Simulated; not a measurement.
# S4NaTl3, LDA with spin-orbit coupling: a self-consistent calculation at fixed positions

Program: an electronic-structure code (development build), plane waves with its own PAW datasets. The cell is a known structure type with other elements put in, at an estimated volume. It was generated, and needn't be a real material.

## Input

Lengths are in Å, energies in eV and positions fractional. Keys for the starting density, mixing and convergence are left out.

```yaml
crystal:
  lattice:
    - [-3.783114, 3.783114, 3.783114]
    - [3.783114, -3.783114, 3.783114]
    - [3.783114, 3.783114, -3.783114]
  atoms:
    - { symbol: S, position: [0.334, 0.334, 0.334] }
    - { symbol: S, position: [0.666, 0.0, 0.0] }
    - { symbol: S, position: [0.0, 0.0, 0.666] }
    - { symbol: S, position: [0.0, 0.666, 0.0] }
    - { symbol: Na, position: [0.0, 0.0, 0.0] }
    - { symbol: Tl, position: [0.0, 0.5, 0.5] }
    - { symbol: Tl, position: [0.5, 0.0, 0.5] }
    - { symbol: Tl, position: [0.5, 0.5, 0.0] }
kpoints:
  mp_grid: { grid: [4, 4, 4], shift: [0.0, 0.0, 0.0] }
magnetization:
  noncollinear: true
  spin_orbit: true
scf:
  occupations: { method: fermi_dirac, width: 0.0222 }
hamiltonian:
  pseudopotentials: { kind: paw_fr }
  xc: lda
total_charge: -1
basis:
  ecutwfc: 420
```

## Result

- Free energy: -38478.1159 eV per cell, -4809.7645 eV per atom (its zero depends on the PAW datasets)
- Energy extrapolated to zero smearing: -38478.1055 eV per cell
- Valence electrons: 73
- k-points at the start of the run: 8
- Spin: spinor wavefunctions, with every site's spin moment under 0.01 μB

Electrons near each atom are the smooth valence density's integral over a sphere (radii in Å: S 1.32, Na 1.40, Tl 1.40). The spheres may overlap, only waves up to 11 Å⁻¹ are summed, and the values aren't ionic charges.

| Atom | Electrons |
|---|---|
| S 1 | 5.13 |
| S 2 | 5.13 |
| S 3 | 5.13 |
| S 4 | 5.13 |
| Na 5 | 9.51 |
| Tl 6 | 11.16 |
| Tl 7 | 11.16 |
| Tl 8 | 11.16 |

Long-wave Fourier components of the smooth valence density, as its integral over the cell times exp(-iG·r), in electrons:

| h k l | d, Å | Re | Im |
|---|---|---|---|
| 0 0 1 | 5.350 | 2.35 | 0.00 |
| 0 1 0 | 5.350 | 2.35 | 0.00 |
| 0 1 -1 | 5.350 | 2.35 | 0.00 |
| 1 0 0 | 5.350 | 2.35 | 0.00 |
| 1 0 -1 | 5.350 | 2.35 | 0.00 |
| 1 -1 0 | 5.350 | 2.35 | 0.00 |
| 1 1 -1 | 3.783 | 25.3 | 0.00 |
| 1 -1 1 | 3.783 | 25.3 | 0.00 |
| 1 -1 -1 | 3.783 | 25.3 | 0.00 |
| 0 1 1 | 3.089 | -1.75 | 7.09 |
| 0 1 -2 | 3.089 | -1.75 | 7.09 |
| 0 2 -1 | 3.089 | -1.75 | -7.09 |
| 1 0 1 | 3.089 | -1.75 | 7.09 |
| 1 0 -2 | 3.089 | -1.75 | 7.09 |

This state isn't known to be the ground state.
